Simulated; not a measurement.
# Cd2S4O10, r2SCAN: a self-consistent calculation at fixed positions

Program: an electronic-structure code (development build), plane waves with its own PAW datasets. The cell is a known structure type with other elements put in, at an estimated volume. It was generated, and needn't be a real material.

## Input

Lengths are in Å, energies in eV and positions fractional. Keys for the starting density, mixing and convergence are left out.

```yaml
crystal:
  lattice:
    - [3.899998, 5.501505, 0.0]
    - [3.899998, -5.501505, 0.0]
    - [2.87096, 0.0, -5.099296]
  atoms:
    - { symbol: Cd, position: [0.58867, 0.41133, 0.75] }
    - { symbol: Cd, position: [0.41133, 0.58867, 0.25] }
    - { symbol: S, position: [0.28494, 0.00388, 0.38141] }
    - { symbol: S, position: [0.99612, 0.71506, 0.11859] }
    - { symbol: S, position: [0.71506, 0.99612, 0.61859] }
    - { symbol: S, position: [0.00388, 0.28494, 0.88141] }
    - { symbol: O, position: [0.4752, 0.9204, 0.2771] }
    - { symbol: O, position: [0.0796, 0.5248, 0.2229] }
    - { symbol: O, position: [0.5248, 0.0796, 0.7229] }
    - { symbol: O, position: [0.9204, 0.4752, 0.7771] }
    - { symbol: O, position: [0.4043, 0.2749, 0.1825] }
    - { symbol: O, position: [0.7251, 0.5957, 0.3175] }
    - { symbol: O, position: [0.5957, 0.7251, 0.8175] }
    - { symbol: O, position: [0.2749, 0.4043, 0.6825] }
    - { symbol: O, position: [0.0865, 0.9135, 0.25] }
    - { symbol: O, position: [0.9135, 0.0865, 0.75] }
kpoints:
  mp_grid: { grid: [3, 3, 4], shift: [0.5, 0.5, 0.0] }
magnetization:
  spin_polarized: false
scf:
  occupations: { method: fermi_dirac }
  lower_state_search: "off"
hamiltonian:
  pseudopotentials: { kind: paw }
  xc: r2scan
basis:
  ecutwfc: 500
```

## Result

- Free energy: -25836.6585 eV per cell, -1614.7912 eV per atom (its zero depends on the PAW datasets)
- Energy extrapolated to zero smearing: -25836.6585 eV per cell
- Valence electrons: 124
- k-points at the start of the run: 14
- Spin: not polarised

Electrons near each atom are the smooth valence density's integral over a sphere (radii in Å: Cd 1.40, S 1.32, O 0.95). The spheres may overlap, only waves up to 11 Å⁻¹ are summed, and the values aren't ionic charges.

| Atom | Electrons |
|---|---|
| Cd 1 | 18.77 |
| Cd 2 | 18.77 |
| S 3 | 6.68 |
| S 4 | 6.68 |
| S 5 | 6.68 |
| S 6 | 6.68 |
| O 7 | 5.78 |
| O 8 | 5.78 |
| O 9 | 5.78 |
| O 10 | 5.78 |
| O 11 | 5.80 |
| O 12 | 5.80 |
| O 13 | 5.80 |
| O 14 | 5.80 |
| O 15 | 5.77 |
| O 16 | 5.77 |

Long-wave Fourier components of the smooth valence density, as its integral over the cell times exp(-iG·r), in electrons:

| h k l | d, Å | Re | Im |
|---|---|---|---|
| 0 1 0 | 5.782 | -25.4 | 0.00 |
| 1 0 0 | 5.782 | -25.4 | 0.00 |
| 1 -1 0 | 5.502 | 11.4 | 0.00 |
| 0 1 1 | 4.997 | 23.4 | 0.00 |
| 1 0 1 | 4.997 | -23.4 | 0.00 |
| 1 -1 1 | 3.740 | 3.87 | 0.00 |
| 1 -1 -1 | 3.740 | -3.87 | 0.00 |
| 1 1 0 | 3.398 | 12.6 | 0.00 |
| 1 -2 0 | 3.228 | -3.74 | 0.00 |
| 2 -1 0 | 3.228 | -3.74 | 0.00 |
| 0 1 -1 | 3.216 | -29.9 | 0.00 |
| 1 0 -1 | 3.216 | 29.9 | 0.00 |
| 0 2 1 | 3.139 | -30.2 | 0.00 |
| 2 0 1 | 3.139 | 30.2 | 0.00 |

This state isn't known to be the ground state.
